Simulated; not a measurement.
# TlW, r2SCAN: a self-consistent calculation at fixed positions

Program: an electronic-structure code (development build), plane waves with its own PAW datasets. The cell is a known structure type with other elements put in, at an estimated volume. It was generated, and needn't be a real material.

## Input

Lengths are in Å, energies in eV and positions fractional. Keys for the starting density, mixing and convergence are left out.

```yaml
crystal:
  lattice:
    - [0.0, 2.91984, 2.91984]
    - [2.91984, 0.0, 2.91984]
    - [2.91984, 2.91984, 0.0]
  atoms:
    - { symbol: Tl, position: [0.0, 0.0, 0.0] }
    - { symbol: W, position: [0.5, 0.5, 0.5] }
kpoints:
  mp_grid: { grid: [5, 5, 5], shift: [0.0, 0.0, 0.0] }
magnetization:
  spin_polarized: false
scf:
  occupations: { method: fermi_dirac, width: 0.0176 }
  lower_state_search: "off"
hamiltonian:
  pseudopotentials: { kind: paw }
  xc: r2scan
basis:
  ecutwfc: 500
```

## Result

- Free energy: -21851.3594 eV per cell, -10925.6797 eV per atom (its zero depends on the PAW datasets)
- Energy extrapolated to zero smearing: -21851.3584 eV per cell
- Valence electrons: 27
- k-points at the start of the run: 10
- Spin: not polarised

Electrons near each atom are the smooth valence density's integral over a sphere (radii in Å: Tl 1.40, W 1.40). The spheres may overlap, only waves up to 11 Å⁻¹ are summed, and the values aren't ionic charges.

| Atom | Electrons |
|---|---|
| Tl 1 | 11.49 |
| W 2 | 11.97 |

Long-wave Fourier components of the smooth valence density, as its integral over the cell times exp(-iG·r), in electrons:

| h k l | d, Å | Re | Im |
|---|---|---|---|
| 0 0 1 | 3.372 | -0.40 | 0.00 |
| 0 1 0 | 3.372 | -0.40 | 0.00 |
| 1 0 0 | 3.372 | -0.40 | 0.00 |
| 1 1 1 | 3.372 | -0.40 | 0.00 |
| 0 1 1 | 2.920 | 13.7 | 0.00 |
| 1 0 1 | 2.920 | 13.7 | 0.00 |
| 1 1 0 | 2.920 | 13.7 | 0.00 |
| 0 1 -1 | 2.065 | 8.23 | 0.00 |
| 1 0 -1 | 2.065 | 8.23 | 0.00 |
| 1 1 2 | 2.065 | 8.23 | 0.00 |
| 1 2 1 | 2.065 | 8.23 | 0.00 |
| 1 -1 0 | 2.065 | 8.23 | 0.00 |
| 2 1 1 | 2.065 | 8.23 | 0.00 |
| 0 1 2 | 1.761 | -0.13 | 0.00 |

This state isn't known to be the ground state.
